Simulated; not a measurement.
# Ho2In2Ag4, PBE: a self-consistent calculation at fixed positions

Program: an electronic-structure code (development build), plane waves with its own PAW datasets. The cell is strained, with displaced atoms. It was generated, and needn't be a real material.

## Input

Lengths are in Å, energies in eV and positions fractional. Keys for the starting density, mixing and convergence are left out.

```yaml
crystal:
  lattice:
    - [-3.521308, 0.148917, 3.526686]
    - [3.440769, 0.052899, 3.446147]
    - [-0.096018, 6.834615, 0.201816]
  atoms:
    - { symbol: Ho, position: [0.001868, 0.991664, 0.011776] }
    - { symbol: Ho, position: [0.501011, 0.489257, 0.499558] }
    - { symbol: In, position: [0.984004, 0.981138, 0.487548] }
    - { symbol: In, position: [0.486852, 0.479309, 0.011692] }
    - { symbol: Ag, position: [0.987798, 0.511695, 0.234883] }
    - { symbol: Ag, position: [0.506252, 0.008528, 0.742683] }
    - { symbol: Ag, position: [0.007438, 0.51387, 0.768064] }
    - { symbol: Ag, position: [0.486857, 0.980796, 0.254309] }
kpoints:
  mp_grid: { grid: [4, 4, 3], shift: [0.5, 0.5, 0.0] }
magnetization:
  spin_polarized: false
scf:
  occupations: { method: fermi_dirac }
  lower_state_search: "off"
hamiltonian:
  pseudopotentials: { kind: paw }
  xc: pbe
basis:
  ecutwfc: 420
```

## Result

- Free energy: -64194.1497 eV per cell, -8024.2687 eV per atom (its zero depends on the PAW datasets)
- Energy extrapolated to zero smearing: -64193.4095 eV per cell
- Valence electrons: 144
- k-points at the start of the run: 24
- Spin: not polarised

Electrons near each atom are the smooth valence density's integral over a sphere (radii in Å: Ho 1.40, In 1.40, Ag 1.40). The spheres may overlap, only waves up to 11 Å⁻¹ are summed, and the values aren't ionic charges.

| Atom | Electrons |
|---|---|
| Ho 1 | 19.04 |
| Ho 2 | 19.00 |
| In 3 | 11.50 |
| In 4 | 11.51 |
| Ag 5 | 18.18 |
| Ag 6 | 18.12 |
| Ag 7 | 18.12 |
| Ag 8 | 18.17 |

Long-wave Fourier components of the smooth valence density, as its integral over the cell times exp(-iG·r), in electrons:

| h k l | d, Å | Re | Im |
|---|---|---|---|
| 0 0 1 | 6.824 | 2.31 | -3.23 |
| 1 0 0 | 4.977 | -0.01 | -0.12 |
| 0 1 0 | 4.869 | 0.01 | 3.28 |
| 1 0 1 | 4.142 | 17.8 | -3.23 |
| 0 1 1 | 4.005 | 11.6 | -1.22 |
| 0 1 -1 | 3.923 | 6.69 | 0.91 |
| 1 0 -1 | 3.910 | 17.4 | -0.73 |
| 1 1 0 | 3.481 | -8.80 | 5.47 |
| 1 -1 0 | 3.479 | -8.74 | -4.94 |
| 0 0 2 | 3.412 | -8.49 | -2.04 |
| 1 1 1 | 3.176 | -7.15 | -2.45 |
| 1 -1 1 | 3.134 | -2.62 | -2.74 |
| 1 -1 -1 | 3.067 | -0.91 | 2.01 |
| 1 1 -1 | 3.031 | 3.47 | 2.14 |

This state isn't known to be the ground state.
